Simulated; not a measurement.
# Zn4Pd4, PBE: a self-consistent calculation at fixed positions

Program: an electronic-structure code (development build), plane waves with its own PAW datasets. The cell is strained, with displaced atoms. It was generated, and needn't be a real material.

## Input

Lengths are in Å, energies in eV and positions fractional. Keys for the starting density, mixing and convergence are left out.

```yaml
crystal:
  lattice:
    - [4.149361, 0.004204, -0.0328]
    - [-0.022564, 4.156371, 3.347774]
    - [-0.030972, -4.214471, 3.418967]
  atoms:
    - { symbol: Zn, position: [0.043905, 0.487887, 0.022149] }
    - { symbol: Zn, position: [0.020945, 0.996835, 0.478937] }
    - { symbol: Zn, position: [0.570529, 0.255913, 0.26662] }
    - { symbol: Zn, position: [0.49789, 0.701171, 0.756001] }
    - { symbol: Pd, position: [0.978622, 0.017355, 0.013931] }
    - { symbol: Pd, position: [0.021963, 0.498867, 0.468156] }
    - { symbol: Pd, position: [0.500349, 0.703774, 0.211946] }
    - { symbol: Pd, position: [0.49602, 0.242323, 0.740076] }
kpoints:
  mp_grid: { grid: [4, 4, 4], shift: [0.5, 0.0, 0.5] }
magnetization:
  spin_polarized: false
scf:
  occupations: { method: fermi_dirac }
  lower_state_search: "off"
hamiltonian:
  pseudopotentials: { kind: paw }
  xc: pbe
basis:
  ecutwfc: 420
```

## Result

- Free energy: -41170.6308 eV per cell, -5146.3288 eV per atom (its zero depends on the PAW datasets)
- Energy extrapolated to zero smearing: -41170.5898 eV per cell
- Valence electrons: 120
- k-points at the start of the run: 32
- Spin: not polarised

Electrons near each atom are the smooth valence density's integral over a sphere (radii in Å: Zn 1.40, Pd 1.40). The spheres may overlap, only waves up to 11 Å⁻¹ are summed, and the values aren't ionic charges.

| Atom | Electrons |
|---|---|
| Zn 1 | 11.65 |
| Zn 2 | 11.34 |
| Zn 3 | 11.63 |
| Zn 4 | 11.43 |
| Pd 5 | 17.32 |
| Pd 6 | 17.45 |
| Pd 7 | 17.46 |
| Pd 8 | 17.34 |

Long-wave Fourier components of the smooth valence density, as its integral over the cell times exp(-iG·r), in electrons:

| h k l | d, Å | Re | Im |
|---|---|---|---|
| 0 0 1 | 5.306 | 2.27 | -6.84 |
| 0 1 0 | 5.218 | -7.30 | -3.51 |
| 0 1 -1 | 4.185 | -0.56 | -0.59 |
| 1 0 0 | 4.149 | 0.23 | -0.26 |
| 0 1 1 | 3.383 | 13.2 | 6.07 |
| 1 0 -1 | 3.290 | -5.31 | 8.88 |
| 1 -1 0 | 3.265 | 2.58 | 6.35 |
| 1 0 1 | 3.247 | 1.79 | -5.35 |
| 1 1 0 | 3.230 | 9.68 | 2.62 |
| 1 1 -1 | 2.949 | 13.2 | 0.93 |
| 1 -1 1 | 2.944 | 14.9 | 13.2 |
| 0 0 2 | 2.653 | -0.11 | -1.78 |
| 1 -1 -1 | 2.642 | 0.17 | 5.58 |
| 0 2 0 | 2.609 | 2.84 | -11.1 |

This state isn't known to be the ground state.
